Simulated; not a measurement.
# Hf4O8Na2, r2SCAN: a self-consistent calculation at fixed positions

Program: an electronic-structure code (development build), plane waves with its own PAW datasets. The cell is a known structure type with other elements put in, at an estimated volume. It was generated, and needn't be a real material.

## Input

Lengths are in Å, energies in eV and positions fractional. Keys for the starting density, mixing and convergence are left out.

```yaml
crystal:
  lattice:
    - [0.0, 6.054894, 0.0]
    - [4.349718, -3.027447, 4.526623]
    - [2.700983, 0.0, -4.526623]
  atoms:
    - { symbol: Hf, position: [0.6153, 0.4974, 0.2698] }
    - { symbol: Hf, position: [0.1179, 0.5026, 0.2302] }
    - { symbol: Hf, position: [0.3847, 0.5026, 0.7302] }
    - { symbol: Hf, position: [0.8821, 0.4974, 0.7698] }
    - { symbol: O, position: [0.4762, 0.7044, 0.4824] }
    - { symbol: O, position: [0.7718, 0.2956, 0.0176] }
    - { symbol: O, position: [0.5238, 0.2956, 0.5176] }
    - { symbol: O, position: [0.2282, 0.7044, 0.9824] }
    - { symbol: O, position: [0.2894, 0.3228, 0.0318] }
    - { symbol: O, position: [0.9666, 0.6772, 0.4682] }
    - { symbol: O, position: [0.7106, 0.6772, 0.9682] }
    - { symbol: O, position: [0.0334, 0.3228, 0.5318] }
    - { symbol: Na, position: [0.301, 0.0, 0.75] }
    - { symbol: Na, position: [0.699, 0.0, 0.25] }
kpoints:
  mp_grid: { grid: [4, 3, 4], shift: [0.0, 0.5, 0.0] }
magnetization:
  spin_polarized: false
scf:
  occupations: { method: fermi_dirac }
  lower_state_search: "off"
hamiltonian:
  pseudopotentials: { kind: paw }
  xc: r2scan
basis:
  ecutwfc: 500
```

## Result

- Free energy: -70478.2204 eV per cell, -5034.1586 eV per atom (its zero depends on the PAW datasets)
- Energy extrapolated to zero smearing: -70478.1459 eV per cell
- Valence electrons: 170
- k-points at the start of the run: 26
- Spin: not polarised

Electrons near each atom are the smooth valence density's integral over a sphere (radii in Å: Hf 1.40, O 0.95, Na 1.40). The spheres may overlap, only waves up to 11 Å⁻¹ are summed, and the values aren't ionic charges.

| Atom | Electrons |
|---|---|
| Hf 1 | 24.68 |
| Hf 2 | 24.68 |
| Hf 3 | 24.68 |
| Hf 4 | 24.68 |
| O 5 | 5.81 |
| O 6 | 5.81 |
| O 7 | 5.81 |
| O 8 | 5.81 |
| O 9 | 5.84 |
| O 10 | 5.84 |
| O 11 | 5.84 |
| O 12 | 5.84 |
| Na 13 | 8.25 |
| Na 14 | 8.25 |

Long-wave Fourier components of the smooth valence density, as its integral over the cell times exp(-iG·r), in electrons:

| h k l | d, Å | Re | Im |
|---|---|---|---|
| 0 1 0 | 6.055 | -92.3 | 0.00 |
| 1 -1 0 | 5.416 | -6.79 | 0.00 |
| 1 0 0 | 5.416 | -6.79 | 0.00 |
| 1 0 -1 | 3.947 | -6.14 | 0.00 |
| 1 -1 1 | 3.947 | 6.14 | 0.00 |
| 1 0 1 | 3.506 | 18.6 | 0.00 |
| 1 -1 -1 | 3.506 | -18.6 | 0.00 |
| 1 1 0 | 3.359 | -3.62 | 0.00 |
| 1 -2 0 | 3.359 | -3.62 | 0.00 |
| 1 1 -1 | 3.137 | -18.9 | 0.00 |
| 1 -2 1 | 3.137 | 18.9 | 0.00 |
| 2 -1 0 | 3.027 | -18.7 | 0.00 |
| 0 2 0 | 3.027 | 56.9 | 0.00 |
| 2 -2 0 | 2.708 | -3.17 | 0.00 |

This state isn't known to be the ground state.
